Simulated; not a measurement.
# SnI3Be, PBE: a self-consistent calculation at fixed positions

Program: an electronic-structure code (development build), plane waves with its own PAW datasets. The cell is a known structure type with other elements put in, at an estimated volume. It was generated, and needn't be a real material.

## Input

Lengths are in Å, energies in eV and positions fractional. Keys for the starting density, mixing and convergence are left out.

```yaml
crystal:
  lattice:
    - [6.257185, 0.0, 0.0]
    - [0.0, 6.257185, 0.0]
    - [0.0, 0.0, 6.257185]
  atoms:
    - { symbol: Sn, position: [0.5, 0.5, 0.5] }
    - { symbol: I, position: [0.0, 0.5, 0.5] }
    - { symbol: I, position: [0.5, 0.0, 0.5] }
    - { symbol: I, position: [0.5, 0.5, 0.0] }
    - { symbol: Be, position: [0.0, 0.0, 0.0] }
kpoints:
  mp_grid: { grid: [3, 3, 3], shift: [0.5, 0.5, 0.5] }
magnetization:
  spin_polarized: false
scf:
  occupations: { method: cold, width: 0.0323 }
  lower_state_search: "off"
hamiltonian:
  pseudopotentials: { kind: paw }
  xc: pbe
basis:
  ecutwfc: 420
```

## Result

- Free energy: -28653.2756 eV per cell, -5730.6551 eV per atom (its zero depends on the PAW datasets)
- Energy extrapolated to zero smearing: -28653.2744 eV per cell
- Valence electrons: 67
- k-points at the start of the run: 4
- Spin: not polarised

Electrons near each atom are the smooth valence density's integral over a sphere (radii in Å: Sn 1.40, I 1.40, Be 1.31). The spheres may overlap, only waves up to 11 Å⁻¹ are summed, and the values aren't ionic charges.

| Atom | Electrons |
|---|---|
| Sn 1 | 11.89 |
| I 2 | 15.04 |
| I 3 | 15.04 |
| I 4 | 15.04 |
| Be 5 | 0.90 |

Long-wave Fourier components of the smooth valence density, as its integral over the cell times exp(-iG·r), in electrons:

| h k l | d, Å | Re | Im |
|---|---|---|---|
| 0 0 1 | 6.257 | -25.4 | 0.00 |
| 0 1 0 | 6.257 | -25.4 | 0.00 |
| 1 0 0 | 6.257 | -25.4 | 0.00 |
| 0 1 1 | 4.425 | -2.00 | 0.00 |
| 0 1 -1 | 4.425 | -2.00 | 0.00 |
| 1 0 1 | 4.425 | -2.00 | 0.00 |
| 1 0 -1 | 4.425 | -2.00 | 0.00 |
| 1 1 0 | 4.425 | -2.00 | 0.00 |
| 1 -1 0 | 4.425 | -2.00 | 0.00 |
| 1 1 1 | 3.613 | 26.2 | 0.00 |
| 1 1 -1 | 3.613 | 26.2 | 0.00 |
| 1 -1 1 | 3.613 | 26.2 | 0.00 |
| 1 -1 -1 | 3.613 | 26.2 | 0.00 |
| 0 0 2 | 3.129 | 40.1 | 0.00 |

This state isn't known to be the ground state.
